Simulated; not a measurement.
# NS2Cl6Sb, PBE: a self-consistent calculation at fixed positions

Program: an electronic-structure code (development build), plane waves with its own PAW datasets. The cell is a slab in vacuum. It was generated, and needn't be a real material.

## Input

Lengths are in Å, energies in eV and positions fractional. Keys for the starting density, mixing and convergence are left out.

```yaml
crystal:
  lattice:
    - [7.294917, 0.0, 0.0]
    - [2.354767, -11.346206, 0.0]
    - [0.0, 0.0, 15.258099]
  atoms:
    - { symbol: "N", position: [0.763418, 0.844602, 0.164846] }
    - { symbol: S, position: [0.550873, 0.383199, 0.033774] }
    - { symbol: S, position: [0.641154, 0.867149, 0.082582] }
    - { symbol: Cl, position: [0.269662, 0.109414, 0.189264] }
    - { symbol: Cl, position: [0.212836, 0.61059, 0.149428] }
    - { symbol: Sb, position: [0.084901, 0.126542, 0.058664] }
    - { symbol: Cl, position: [0.043875, 0.321882, 0.071878] }
    - { symbol: Cl, position: [0.812186, 0.13454, 0.142127] }
    - { symbol: Cl, position: [0.702466, 0.567217, 0.183146] }
    - { symbol: Cl, position: [0.130602, 0.921803, 0.039669] }
kpoints:
  mp_grid: { grid: [3, 2, 1], shift: [0.5, 0.5, 0.0] }
magnetization:
  spin_polarized: false
scf:
  occupations: { method: fermi_dirac }
  lower_state_search: "off"
hamiltonian:
  pseudopotentials: { kind: paw }
  xc: pbe
basis:
  ecutwfc: 420
```

## Result

- Free energy: -15144.2985 eV per cell, -1514.4298 eV per atom (its zero depends on the PAW datasets)
- Energy extrapolated to zero smearing: -15143.9345 eV per cell
- Valence electrons: 74
- k-points at the start of the run: 3
- Spin: not polarised

Electrons near each atom are the smooth valence density's integral over a sphere (radii in Å: N 1.02, S 1.32, Cl 1.28, Sb 1.40). The spheres may overlap, only waves up to 11 Å⁻¹ are summed, and the values aren't ionic charges.

| Atom | Electrons |
|---|---|
| N 1 | 4.67 |
| S 2 | 4.67 |
| S 3 | 5.63 |
| Cl 4 | 6.18 |
| Cl 5 | 5.89 |
| Sb 6 | 13.24 |
| Cl 7 | 6.24 |
| Cl 8 | 6.19 |
| Cl 9 | 5.90 |
| Cl 10 | 6.19 |

Long-wave Fourier components of the smooth valence density, as its integral over the cell times exp(-iG·r), in electrons:

| h k l | d, Å | Re | Im |
|---|---|---|---|
| 0 0 1 | 15.258 | 52.9 | -41.8 |
| 0 1 0 | 11.346 | 13.2 | -10.8 |
| 0 1 1 | 9.105 | 8.95 | -16.0 |
| 0 1 -1 | 9.105 | 14.1 | -5.27 |
| 0 0 2 | 7.629 | 12.2 | -48.8 |
| 1 0 0 | 7.143 | 15.3 | -3.54 |
| 1 1 0 | 6.688 | 4.55 | -16.7 |
| 1 0 1 | 6.469 | 15.0 | -10.8 |
| 1 0 -1 | 6.469 | 12.7 | 1.26 |
| 0 1 2 | 6.331 | 1.88 | -18.3 |
| 0 1 -2 | 6.331 | 13.1 | -1.10 |
| 1 1 1 | 6.126 | -0.70 | -11.5 |
| 1 1 -1 | 6.126 | 13.8 | -15.0 |
| 0 2 0 | 5.673 | 3.19 | -11.2 |

This state isn't known to be the ground state.
